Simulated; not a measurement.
# CePb3, a composed functional: a self-consistent calculation at fixed positions

Program: an electronic-structure code (development build), plane waves with its own PAW datasets. The cell matches entry 1525520 of the Crystallography Open Database, at 0.994 times its volume per atom.

## Input

Lengths are in Å, energies in eV and positions fractional. Keys for the starting density, mixing and convergence are left out.

```yaml
crystal:
  lattice:
    - [4.864485, 0.0, 0.0]
    - [0.0, 4.864485, 0.0]
    - [0.0, 0.0, 4.864485]
  atoms:
    - { symbol: Ce, position: [0.0, 0.0, 0.0] }
    - { symbol: Pb, position: [0.0, 0.5, 0.5] }
    - { symbol: Pb, position: [0.5, 0.0, 0.5] }
    - { symbol: Pb, position: [0.5, 0.5, 0.0] }
kpoints:
  mp_grid: { grid: [2, 2, 2], shift: [0, 0, 0] }
magnetization:
  spin_polarized: false
scf:
  occupations: { method: cold, width: 0.1969 }
hamiltonian:
  pseudopotentials: { kind: paw }
  xc:
    exchange: pbe
    correlation: pbe
    exx: { coeff: 0.162, omega: 0.327 }
basis:
  ecutwfc: 420
```

## Result

The hybrid ran on the mesh above. Its free energy and density were then corrected to a 4×4×4 mesh, by adding the change that a PBE run showed between the two meshes.

- Free energy: -42304.8700 eV per cell, -10576.2175 eV per atom (its zero depends on the PAW datasets)
- Valence electrons: 54
- Spin: not polarised

Electrons near each atom are the smooth valence density's integral over a sphere (radii in Å: Ce 1.40, Pb 1.40). The spheres may overlap, only waves up to 11 Å⁻¹ are summed, and the values aren't ionic charges.

| Atom | Electrons |
|---|---|
| Ce 1 | 9.26 |
| Pb 2 | 12.07 |
| Pb 3 | 12.07 |
| Pb 4 | 12.07 |

Long-wave Fourier components of the smooth valence density, as its integral over the cell times exp(-iG·r), in electrons:

| h k l | d, Å | Re | Im |
|---|---|---|---|
| 0 0 1 | 4.864 | -2.76 | 0.00 |
| 0 1 0 | 4.864 | -2.72 | 0.00 |
| 1 0 0 | 4.864 | -2.72 | 0.00 |
| 0 1 1 | 3.440 | -3.08 | 0.00 |
| 0 1 -1 | 3.440 | -3.08 | 0.00 |
| 1 0 1 | 3.440 | -3.08 | 0.00 |
| 1 0 -1 | 3.440 | -3.08 | 0.00 |
| 1 1 0 | 3.440 | -3.07 | 0.00 |
| 1 -1 0 | 3.440 | -3.07 | 0.00 |
| 1 1 1 | 2.808 | 24.8 | 0.00 |
| 1 1 -1 | 2.808 | 24.8 | 0.00 |
| 1 -1 1 | 2.808 | 24.8 | 0.00 |
| 1 -1 -1 | 2.808 | 24.8 | 0.00 |
| 0 0 2 | 2.432 | 20.2 | 0.00 |

This state isn't known to be the ground state.
